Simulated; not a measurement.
# P2Ni2Y, HSE06: a self-consistent calculation at fixed positions

Program: an electronic-structure code (development build), plane waves with its own PAW datasets. The cell matches entry 1538586 of the Crystallography Open Database, at 1.020 times its volume per atom.

## Input

Lengths are in Å, energies in eV and positions fractional. Keys for the starting density, mixing and convergence are left out.

```yaml
crystal:
  lattice:
    - [0.0, 3.884146, 0.0]
    - [3.884146, 0.0, 0.0]
    - [1.942073, 1.942073, -4.696405]
  atoms:
    - { symbol: P, position: [0.375, 0.375, 0.25] }
    - { symbol: P, position: [0.625, 0.625, 0.75] }
    - { symbol: Ni, position: [0.75, 0.25, 0.5], spin: 2.0 }
    - { symbol: Ni, position: [0.25, 0.75, 0.5], spin: -2.0 }
    - { symbol: "Y", position: [0.0, 0.0, 0.0] }
kpoints:
  mp_grid: { grid: [5, 5, 4], shift: [0, 0, 0] }
magnetization:
  spin_polarized: true
scf:
  occupations: { method: gaussian, width: 0.0964 }
hamiltonian:
  pseudopotentials: { kind: paw }
  xc: hse06
basis:
  ecutwfc: 420
```

## Result

- Free energy: -17044.2916 eV per cell, -3408.8583 eV per atom (its zero depends on the PAW datasets)
- Energy extrapolated to zero smearing: -17044.2883 eV per cell
- Valence electrons: 57
- k-points at the start of the run: 33
- Spin: collinear, with every site's spin moment under 0.01 μB

Electrons near each atom are the smooth valence density's integral over a sphere (radii in Å: P 1.39, Ni 1.38, Y 1.40). The spheres may overlap, only waves up to 11 Å⁻¹ are summed, and the values aren't ionic charges.

| Atom | Electrons |
|---|---|
| P 1 | 4.99 |
| P 2 | 4.99 |
| Ni 3 | 18.28 |
| Ni 4 | 18.28 |
| Y 5 | 8.90 |

Long-wave Fourier components of the smooth valence density, as its integral over the cell times exp(-iG·r), in electrons:

| h k l | d, Å | Re | Im |
|---|---|---|---|
| 0 0 1 | 4.696 | -24.2 | 0.00 |
| 0 1 0 | 3.589 | 2.86 | 0.00 |
| 0 1 1 | 3.589 | 2.86 | 0.00 |
| 1 0 0 | 3.589 | 2.86 | 0.00 |
| 1 0 1 | 3.589 | 2.86 | 0.00 |
| 1 1 1 | 2.747 | -18.8 | 0.00 |
| 1 -1 0 | 2.747 | -18.8 | 0.00 |
| 0 1 2 | 2.438 | 5.32 | 0.00 |
| 0 1 -1 | 2.438 | 5.32 | 0.00 |
| 1 0 2 | 2.438 | 5.32 | 0.00 |
| 1 0 -1 | 2.438 | 5.32 | 0.00 |
| 1 1 0 | 2.371 | 27.7 | 0.00 |
| 1 1 2 | 2.371 | 27.7 | 0.00 |
| 1 -1 1 | 2.371 | 27.7 | 0.00 |

This state isn't known to be the ground state.
